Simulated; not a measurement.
# Cu2Sc2O4, r2SCAN +U: a self-consistent calculation at fixed positions

Program: an electronic-structure code (development build), plane waves with its own PAW datasets. The cell matches entry 4000161 of the Crystallography Open Database, at 1.042 times its volume per atom.

## Input

Lengths are in Å, energies in eV and positions fractional. Keys for the starting density, mixing and convergence are left out.

```yaml
crystal:
  lattice:
    - [3.26156817, 0.0, 0.0]
    - [-1.63078408, 2.82459731, 0.0]
    - [0.0, 0.0, 11.56192613]
  atoms:
    - { symbol: Cu, position: [0.3333, 0.6667, 0.25] }
    - { symbol: Cu, position: [0.6666, 0.3333, 0.75] }
    - { symbol: Sc, position: [0.0, 0.0, 0.0] }
    - { symbol: Sc, position: [0.0, 0.0, 0.5] }
    - { symbol: O, position: [0.3333, 0.6667, 0.0895] }
    - { symbol: O, position: [0.6666, 0.3333, 0.5895] }
    - { symbol: O, position: [0.3333, 0.6667, 0.4105] }
    - { symbol: O, position: [0.6667, 0.3334, 0.9105] }
kpoints:
  mp_grid: { grid: [6, 6, 2], shift: [0.0, 0.0, 0.0] }
magnetization:
  spin_polarized: false
scf:
  occupations: { method: fermi_dirac }
hamiltonian:
  pseudopotentials: { kind: paw }
  xc: r2scan
  hubbard:
    projectors: all-electron-ortho-atomic
    sites: [{ species: Cu, l: d, u_eff: 5.96 }]
basis:
  ecutwfc: 500
```

## Result

- Free energy: -19826.7699 eV per cell, -2478.3462 eV per atom (its zero depends on the PAW datasets)
- Energy extrapolated to zero smearing: -19826.7699 eV per cell
- Valence electrons: 84
- k-points at the start of the run: 40
- Spin: not polarised

Electrons near each atom are the smooth valence density's integral over a sphere (radii in Å: Cu 1.40, Sc 1.40, O 0.95). The spheres may overlap, only waves up to 11 Å⁻¹ are summed, and the values aren't ionic charges.

| Atom | Electrons |
|---|---|
| Cu 1 | 18.92 |
| Cu 2 | 18.92 |
| Sc 3 | 9.80 |
| Sc 4 | 9.80 |
| O 5 | 5.77 |
| O 6 | 5.77 |
| O 7 | 5.77 |
| O 8 | 5.77 |

Eigenvalues of the Hubbard occupation matrices (for one spin):

- Cu 1 3d: 0.90 1.00 1.00 1.00 1.00
- Cu 2 3d: 0.90 1.00 1.00 1.00 1.00

Long-wave Fourier components of the smooth valence density, as its integral over the cell times exp(-iG·r), in electrons:

| h k l | d, Å | Re | Im |
|---|---|---|---|
| 0 0 2 | 5.781 | -7.16 | 0.00 |
| 0 0 4 | 2.890 | 29.9 | 0.00 |
| 1 0 0 | 2.825 | -11.1 | -0.01 |
| 1 -1 0 | 2.825 | -11.1 | -0.01 |
| 0 1 0 | 2.825 | -11.1 | 0.00 |
| 1 0 1 | 2.744 | -32.1 | -0.01 |
| 1 0 -1 | 2.744 | 32.1 | 0.01 |
| 1 -1 1 | 2.744 | 32.1 | 0.01 |
| 1 -1 -1 | 2.744 | -32.1 | -0.01 |
| 0 1 1 | 2.744 | 32.1 | 0.00 |
| 0 1 -1 | 2.744 | -32.1 | 0.00 |
| 1 0 2 | 2.538 | 20.7 | 0.01 |
| 1 0 -2 | 2.538 | 20.7 | 0.00 |
| 1 -1 2 | 2.538 | 20.7 | 0.00 |

This state isn't known to be the ground state.
